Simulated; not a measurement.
# PrO3Ba, PBE: a self-consistent calculation at fixed positions

Program: an electronic-structure code (development build), plane waves with its own PAW datasets. The cell is a known structure type with other elements put in, at an estimated volume. It was generated, and needn't be a real material.

## Input

Lengths are in Å, energies in eV and positions fractional. Keys for the starting density, mixing and convergence are left out.

```yaml
crystal:
  lattice:
    - [4.45615699, 0.0, 0.0]
    - [0.0, 4.45615699, 0.0]
    - [0.0, 0.0, 4.45615699]
  atoms:
    - { symbol: Pr, position: [0.0, 0.0, 0.0], spin: 2.0 }
    - { symbol: O, position: [0.5, 0.0, 0.0] }
    - { symbol: O, position: [0.0, 0.5, 0.0] }
    - { symbol: O, position: [0.0, 0.0, 0.5] }
    - { symbol: Ba, position: [0.5, 0.5, 0.5] }
kpoints:
  mp_grid: { grid: [4, 4, 4], shift: [0.0, 0.0, 0.0] }
magnetization:
  spin_polarized: true
scf:
  occupations: { method: fermi_dirac, width: 0.0207 }
hamiltonian:
  pseudopotentials: { kind: paw }
  xc: pbe
basis:
  ecutwfc: 420
```

## Result

- Free energy: -14594.2216 eV per cell, -2918.8443 eV per atom (its zero depends on the PAW datasets)
- Energy extrapolated to zero smearing: -14594.2216 eV per cell
- Valence electrons: 41
- k-points at the start of the run: 10
- Spin: collinear
- Total spin moment of the cell: about 1.0 μB

Electrons near each atom are the smooth valence density's integral over a sphere (radii in Å: Pr 1.40, O 0.95, Ba 1.40). The spheres may overlap, only waves up to 11 Å⁻¹ are summed, and the values aren't ionic charges. The spin moments are the program's own, from other spheres that don't overlap.

| Atom | Electrons | Spin moment, μB |
|---|---|---|
| Pr 1 | 10.76 | 1.05 |
| O 2 | 5.63 | -0.05 |
| O 3 | 5.63 | -0.05 |
| O 4 | 5.63 | -0.05 |
| Ba 5 | 7.29 | 0.00 |

Long-wave Fourier components of the smooth valence density, as the integral over the cell of the density times exp(-iG·r), in electrons:

| h k l | d, Å | Re | Im |
|---|---|---|---|
| 0 0 1 | 4.456 | 8.13 | 0.00 |
| 0 1 0 | 4.456 | 8.13 | 0.00 |
| 1 0 0 | 4.456 | 8.13 | 0.00 |
| 0 1 1 | 3.151 | 5.01 | 0.00 |
| 0 1 -1 | 3.151 | 5.01 | 0.00 |
| 1 0 1 | 3.151 | 5.01 | 0.00 |
| 1 0 -1 | 3.151 | 5.01 | 0.00 |
| 1 1 0 | 3.151 | 5.01 | 0.00 |
| 1 -1 0 | 3.151 | 5.01 | 0.00 |
| 1 1 1 | 2.573 | -10.2 | 0.00 |
| 1 1 -1 | 2.573 | -10.2 | 0.00 |
| 1 -1 1 | 2.573 | -10.2 | 0.00 |
| 1 -1 -1 | 2.573 | -10.2 | 0.00 |
| 0 0 2 | 2.228 | 15.2 | 0.00 |

This state isn't known to be the ground state. An open f shell has many self-consistent states, and a run often ends in a higher one.
